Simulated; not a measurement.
# F6SiPb, a composed functional: a self-consistent calculation at fixed positions

Program: an electronic-structure code (development build), plane waves with its own PAW datasets. The cell is a known structure type with other elements put in, at an estimated volume. It was generated, and needn't be a real material.

## Input

Lengths are in Å, energies in eV and positions fractional. Keys for the starting density, mixing and convergence are left out.

```yaml
crystal:
  lattice:
    - [4.636029, 0.0, 0.0]
    - [-0.551334, 4.60313, 0.0]
    - [-0.551334, -0.621312, 4.561005]
  atoms:
    - { symbol: F, position: [0.272, 0.272, 0.861] }
    - { symbol: F, position: [0.861, 0.272, 0.272] }
    - { symbol: F, position: [0.272, 0.861, 0.272] }
    - { symbol: F, position: [0.728, 0.728, 0.139] }
    - { symbol: F, position: [0.728, 0.139, 0.728] }
    - { symbol: F, position: [0.139, 0.728, 0.728] }
    - { symbol: Si, position: [0.5, 0.5, 0.5] }
    - { symbol: Pb, position: [0.0, 0.0, 0.0] }
kpoints:
  mp_grid: { grid: [4, 4, 4], shift: [0.5, 0.5, 0.5] }
magnetization:
  spin_polarized: false
scf:
  occupations: { method: fermi_dirac }
  lower_state_search: "off"
hamiltonian:
  pseudopotentials: { kind: paw }
  xc: { exchange: r2scan, correlation: pbe }
basis:
  ecutwfc: 500
```

## Result

- Free energy: -17410.6206 eV per cell, -2176.3276 eV per atom (its zero depends on the PAW datasets)
- Energy extrapolated to zero smearing: -17410.6206 eV per cell
- Valence electrons: 60
- k-points at the start of the run: 10
- Spin: not polarised

Electrons near each atom are the smooth valence density's integral over a sphere (radii in Å: F 0.96, Si 1.40, Pb 1.40). The spheres may overlap, only waves up to 11 Å⁻¹ are summed, and the values aren't ionic charges.

| Atom | Electrons |
|---|---|
| F 1 | 6.83 |
| F 2 | 6.83 |
| F 3 | 6.83 |
| F 4 | 6.83 |
| F 5 | 6.83 |
| F 6 | 6.83 |
| Si 7 | 2.28 |
| Pb 8 | 13.43 |

Long-wave Fourier components of the smooth valence density, as its integral over the cell times exp(-iG·r), in electrons:

| h k l | d, Å | Re | Im |
|---|---|---|---|
| 0 0 1 | 4.561 | 12.9 | 0.00 |
| 0 1 0 | 4.561 | 12.9 | 0.00 |
| 1 0 0 | 4.561 | 12.9 | 0.00 |
| 0 1 -1 | 3.468 | 1.26 | 0.00 |
| 1 0 -1 | 3.468 | 1.26 | 0.00 |
| 1 -1 0 | 3.468 | 1.26 | 0.00 |
| 0 1 1 | 3.027 | 12.5 | 0.00 |
| 1 0 1 | 3.027 | 12.5 | 0.00 |
| 1 1 0 | 3.027 | 12.5 | 0.00 |
| 1 1 -1 | 2.760 | 15.4 | 0.00 |
| 1 -1 1 | 2.760 | 15.4 | 0.00 |
| 1 -1 -1 | 2.760 | 15.4 | 0.00 |
| 1 1 1 | 2.337 | -17.8 | 0.00 |
| 0 0 2 | 2.280 | -13.4 | 0.00 |

This state isn't known to be the ground state.
